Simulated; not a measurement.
# ThSe, a composed functional: a self-consistent calculation at fixed positions

Program: an electronic-structure code (development build), plane waves with its own PAW datasets. The cell is a known structure type with other elements put in, at an estimated volume, with no exact symmetry. It was generated, and needn't be a real material.

## Input

Lengths are in Å, energies in eV and positions fractional. Keys for the starting density, mixing and convergence are left out.

```yaml
crystal:
  lattice:
    - [0.07979407, 2.99562725, 2.94610921]
    - [3.15955856, -0.03196827, 3.05787155]
    - [3.1608445, 3.10867553, -0.0332542]
  atoms:
    - { symbol: Th, position: [0.992037, 0.015798, 0.012862] }
    - { symbol: Se, position: [0.51959, 0.495549, 0.490887] }
kpoints:
  mp_grid: { grid: [5, 5, 5], shift: [0.0, 0.0, 0.5] }
magnetization:
  spin_polarized: false
scf:
  occupations: { method: cold, width: 0.0212 }
  lower_state_search: "off"
hamiltonian:
  pseudopotentials: { kind: paw }
  xc: { exchange: r2scan, correlation: pbe }
basis:
  ecutwfc: 500
```

## Result

- Free energy: -18723.3834 eV per cell, -9361.6917 eV per atom (its zero depends on the PAW datasets)
- Energy extrapolated to zero smearing: -18723.3835 eV per cell
- Valence electrons: 28
- k-points at the start of the run: 63
- Spin: not polarised

Electrons near each atom are the smooth valence density's integral over a sphere (radii in Å: Th 1.40, Se 1.40). The spheres may overlap, only waves up to 11 Å⁻¹ are summed, and the values aren't ionic charges.

| Atom | Electrons |
|---|---|
| Th 1 | 8.49 |
| Se 2 | 15.26 |

Long-wave Fourier components of the smooth valence density, as the integral over the cell of the density times exp(-iG·r), in electrons:

| h k l | d, Å | Re | Im |
|---|---|---|---|
| 0 0 1 | 3.599 | -6.95 | -1.13 |
| 0 1 0 | 3.599 | -6.95 | -0.88 |
| 1 1 1 | 3.545 | -7.00 | -0.21 |
| 1 0 0 | 3.425 | -6.94 | 1.71 |
| 0 1 1 | 3.119 | 15.1 | 0.21 |
| 1 0 1 | 3.065 | 14.9 | -0.84 |
| 1 1 0 | 3.015 | 14.6 | -1.22 |
| 1 1 2 | 2.216 | 10.2 | -0.17 |
| 0 1 -1 | 2.203 | 10.1 | -0.28 |
| 1 2 1 | 2.197 | 10.1 | -0.44 |
| 1 -1 0 | 2.157 | 9.77 | -1.05 |
| 1 0 -1 | 2.140 | 9.60 | -1.31 |
| 2 1 1 | 2.099 | 9.38 | -1.41 |
| 1 2 2 | 1.891 | -6.53 | -0.55 |

This state isn't known to be the ground state.
